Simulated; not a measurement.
# CeGe2Rh2, r2SCAN +U with spin-orbit coupling: a self-consistent calculation at fixed positions

Program: an electronic-structure code (development build), plane waves with its own PAW datasets. The cell is a known structure type with other elements put in, at an estimated volume. It was generated, and needn't be a real material.

## Input

Lengths are in Å, energies in eV and positions fractional. Keys for the starting density, mixing and convergence are left out.

```yaml
crystal:
  lattice:
    - [0.0, 4.237976, 0.0]
    - [4.237976, 0.0, 0.0]
    - [2.118988, 2.118988, -4.979091]
  atoms:
    - { symbol: Ce, position: [0.0, 0.0, 0.0] }
    - { symbol: Ge, position: [0.375, 0.375, 0.25] }
    - { symbol: Ge, position: [0.625, 0.625, 0.75] }
    - { symbol: Rh, position: [0.75, 0.25, 0.5] }
    - { symbol: Rh, position: [0.25, 0.75, 0.5] }
kpoints:
  mp_grid: { grid: [5, 5, 4], shift: [0.5, 0.5, 0.0] }
magnetization:
  noncollinear: true
  spin_orbit: true
scf:
  occupations: { method: fermi_dirac }
hamiltonian:
  pseudopotentials: { kind: paw_fr }
  xc: r2scan
  hubbard:
    projectors: all-electron-ortho-atomic
    sites: [{ species: Ce, l: f, u: 2.75, j: 0.39 }]
    double_counting: amf
basis:
  ecutwfc: 500
```

## Result

- Free energy: -27996.9193 eV per cell, -5599.3839 eV per atom (its zero depends on the PAW datasets)
- Energy extrapolated to zero smearing: -27996.8311 eV per cell
- Valence electrons: 74
- k-points at the start of the run: 33
- Spin: spinor wavefunctions, with every site's spin moment under 0.01 μB

Electrons near each atom are the smooth valence density's integral over a sphere (radii in Å: Ce 1.40, Ge 1.40, Rh 1.40). The spheres may overlap, only waves up to 11 Å⁻¹ are summed, and the values aren't ionic charges.

| Atom | Electrons |
|---|---|
| Ce 1 | 9.27 |
| Ge 2 | 13.47 |
| Ge 3 | 13.47 |
| Rh 4 | 16.51 |
| Rh 5 | 16.51 |

Eigenvalues of the Hubbard occupation matrices (spin and orbital together):

- Ce 1 4f: 0.01 0.01 0.01 0.01 0.01 0.01 0.02 0.02 0.04 0.04 0.05 0.05 0.42 0.42

Long-wave Fourier components of the smooth valence density, as its integral over the cell times exp(-iG·r), in electrons:

| h k l | d, Å | Re | Im |
|---|---|---|---|
| 0 0 1 | 4.979 | -20.3 | 0.00 |
| 0 1 0 | 3.900 | -9.05 | 0.00 |
| 0 1 1 | 3.900 | -9.05 | 0.00 |
| 1 0 0 | 3.900 | -9.05 | 0.00 |
| 1 0 1 | 3.900 | -9.05 | 0.00 |
| 1 1 1 | 2.997 | 2.35 | 0.00 |
| 1 -1 0 | 2.997 | 2.34 | 0.00 |
| 0 1 2 | 2.613 | 16.0 | 0.00 |
| 0 1 -1 | 2.613 | 16.0 | 0.00 |
| 1 0 2 | 2.613 | 16.0 | 0.00 |
| 1 0 -1 | 2.613 | 16.0 | 0.00 |
| 1 1 0 | 2.567 | 21.8 | 0.00 |
| 1 1 2 | 2.567 | 21.8 | 0.00 |
| 1 -1 1 | 2.567 | 21.8 | 0.00 |

A later search on this cell and these settings reached a state 167 meV per atom lower, so the state above isn't the ground state. An open f shell has many self-consistent states, and a run often ends in a higher one.
